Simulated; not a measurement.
# Zn3Se3LuS2Na, r2SCAN: a self-consistent calculation at fixed positions

Program: an electronic-structure code (development build), plane waves with its own PAW datasets. The cell is a stack of two films. It was generated, and needn't be a real material.

## Input

Lengths are in Å, energies in eV and positions fractional. Keys for the starting density, mixing and convergence are left out.

```yaml
crystal:
  lattice:
    - [4.062962, -0.021531, -0.005167]
    - [2.012834, 3.591391, -0.0011]
    - [-0.022494, 0.007457, 17.895738]
  atoms:
    - { symbol: Zn, position: [0.095227, 0.778972, 0.019894] }
    - { symbol: Zn, position: [0.454922, 0.075393, 0.218471] }
    - { symbol: Zn, position: [0.752078, 0.41293, 0.43104] }
    - { symbol: Se, position: [0.104408, 0.750617, 0.178218] }
    - { symbol: Se, position: [0.44975, 0.100214, 0.375643] }
    - { symbol: Se, position: [0.795025, 0.409385, 0.580084] }
    - { symbol: Lu, position: [0.257338, 0.215395, 0.763803] }
    - { symbol: S, position: [0.578895, 0.547542, 0.674649] }
    - { symbol: S, position: [0.908979, 0.895223, 0.838345] }
    - { symbol: Na, position: [0.598333, 0.566172, 0.939925] }
kpoints:
  mp_grid: { grid: [5, 5, 1], shift: [0.0, 0.0, 0.0] }
magnetization:
  spin_polarized: false
scf:
  occupations: { method: fermi_dirac }
  lower_state_search: "off"
hamiltonian:
  pseudopotentials: { kind: paw }
  xc: r2scan
basis:
  ecutwfc: 500
```

## Result

- Free energy: -44460.5766 eV per cell, -4446.0577 eV per atom (its zero depends on the PAW datasets)
- Energy extrapolated to zero smearing: -44460.5401 eV per cell
- Valence electrons: 130
- k-points at the start of the run: 13
- Spin: not polarised

Electrons near each atom are the smooth valence density's integral over a sphere (radii in Å: Zn 1.40, Se 1.40, Lu 1.40, S 1.32, Na 1.40). The spheres may overlap, only waves up to 11 Å⁻¹ are summed, and the values aren't ionic charges.

| Atom | Electrons |
|---|---|
| Zn 1 | 11.00 |
| Zn 2 | 11.12 |
| Zn 3 | 11.03 |
| Se 4 | 15.11 |
| Se 5 | 15.03 |
| Se 6 | 15.53 |
| Lu 7 | 22.74 |
| S 8 | 5.90 |
| S 9 | 5.42 |
| Na 10 | 8.37 |

Long-wave Fourier components of the smooth valence density, as its integral over the cell times exp(-iG·r), in electrons:

| h k l | d, Å | Re | Im |
|---|---|---|---|
| 0 0 1 | 17.896 | -4.08 | 2.19 |
| 0 0 2 | 8.948 | -15.9 | 2.23 |
| 0 0 3 | 5.965 | -6.06 | -12.5 |
| 0 0 4 | 4.474 | 7.94 | 14.4 |
| 0 1 0 | 3.602 | -1.12 | -13.6 |
| 0 0 5 | 3.579 | 52.7 | 23.6 |
| 1 0 0 | 3.555 | -6.14 | -9.39 |
| 0 1 1 | 3.532 | 27.8 | 14.6 |
| 0 1 -1 | 3.531 | -9.08 | 45.4 |
| 1 1 0 | 3.523 | -9.81 | -6.04 |
| 1 0 -1 | 3.488 | 12.4 | -27.4 |
| 1 0 1 | 3.485 | 12.3 | -16.4 |
| 1 1 -1 | 3.458 | -10.3 | 26.8 |
| 1 1 1 | 3.455 | 30.4 | 17.0 |

This state isn't known to be the ground state.
